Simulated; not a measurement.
# Pt7Eu2B2, a composed functional: a self-consistent calculation at fixed positions

Program: an electronic-structure code (development build), plane waves with its own PAW datasets. The cell is a crystal's, with a point defect. It was generated, and needn't be a real material.

## Input

Lengths are in Å, energies in eV and positions fractional. Keys for the starting density, mixing and convergence are left out.

```yaml
crystal:
  lattice:
    - [2.832587, 4.830569, 0.019195]
    - [-2.780067, 4.800247, 0.021972]
    - [-0.003678, 0.031483, 7.472449]
  atoms:
    - { symbol: Pt, position: [0.51671, 0.483316, 0.293028] }
    - { symbol: Pt, position: [0.538702, 0.982044, 0.301199] }
    - { symbol: Pt, position: [0.974602, 0.523545, 0.284814] }
    - { symbol: Pt, position: [0.00584, 0.451248, 0.721179] }
    - { symbol: Pt, position: [0.50702, 0.010572, 0.691188] }
    - { symbol: Pt, position: [0.494815, 0.54441, 0.679639] }
    - { symbol: Eu, position: [0.989054, 0.056894, 0.470169] }
    - { symbol: Pt, position: [0.621601, 0.686167, 0.993213] }
    - { symbol: Eu, position: [0.984863, 0.993616, 0.023586] }
    - { symbol: B, position: [0.310881, 0.391407, 0.478423] }
    - { symbol: B, position: [0.617135, 0.661565, 0.482492] }
kpoints:
  mp_grid: { grid: [4, 4, 3], shift: [0.5, 0.0, 0.5] }
magnetization:
  spin_polarized: false
scf:
  occupations: { method: fermi_dirac }
  lower_state_search: "off"
hamiltonian:
  pseudopotentials: { kind: paw }
  xc:
    exchange: { pbe: { weight: 1.0, kappa: 0.657, mu: 0.1754 } }
    correlation: pbe
basis:
  ecutwfc: 420
```

## Result

- Free energy: -104868.6526 eV per cell, -9533.5139 eV per atom (its zero depends on the PAW datasets)
- Energy extrapolated to zero smearing: -104867.7251 eV per cell
- Valence electrons: 166
- k-points at the start of the run: 24
- Spin: not polarised

Electrons near each atom are the smooth valence density's integral over a sphere (radii in Å: Pt 1.40, Eu 1.40, B 1.15). The spheres may overlap, only waves up to 11 Å⁻¹ are summed, and the values aren't ionic charges.

| Atom | Electrons |
|---|---|
| Pt 1 | 17.43 |
| Pt 2 | 17.21 |
| Pt 3 | 17.16 |
| Pt 4 | 16.93 |
| Pt 5 | 17.00 |
| Pt 6 | 17.36 |
| Eu 7 | 14.82 |
| Pt 8 | 16.99 |
| Eu 9 | 14.61 |
| B 10 | 3.02 |
| B 11 | 3.64 |

Long-wave Fourier components of the smooth valence density, as its integral over the cell times exp(-iG·r), in electrons:

| h k l | d, Å | Re | Im |
|---|---|---|---|
| 0 0 1 | 7.472 | -17.8 | -6.10 |
| 1 0 0 | 4.872 | -15.8 | 18.8 |
| 0 1 0 | 4.826 | -11.1 | 10.7 |
| 1 1 0 | 4.815 | -9.75 | -19.8 |
| 1 0 1 | 4.088 | 12.1 | 4.97 |
| 1 0 -1 | 4.075 | -1.37 | 11.6 |
| 0 1 1 | 4.064 | 5.48 | 13.1 |
| 1 1 1 | 4.063 | 8.45 | -11.2 |
| 0 1 -1 | 4.045 | 0.90 | 17.9 |
| 1 1 -1 | 4.032 | -5.24 | -1.91 |
| 0 0 2 | 3.736 | -24.6 | -0.57 |
| 1 0 2 | 2.970 | 17.7 | 8.35 |
| 1 1 2 | 2.964 | 32.1 | -11.4 |
| 0 1 2 | 2.962 | 30.1 | 8.12 |

This state isn't known to be the ground state.
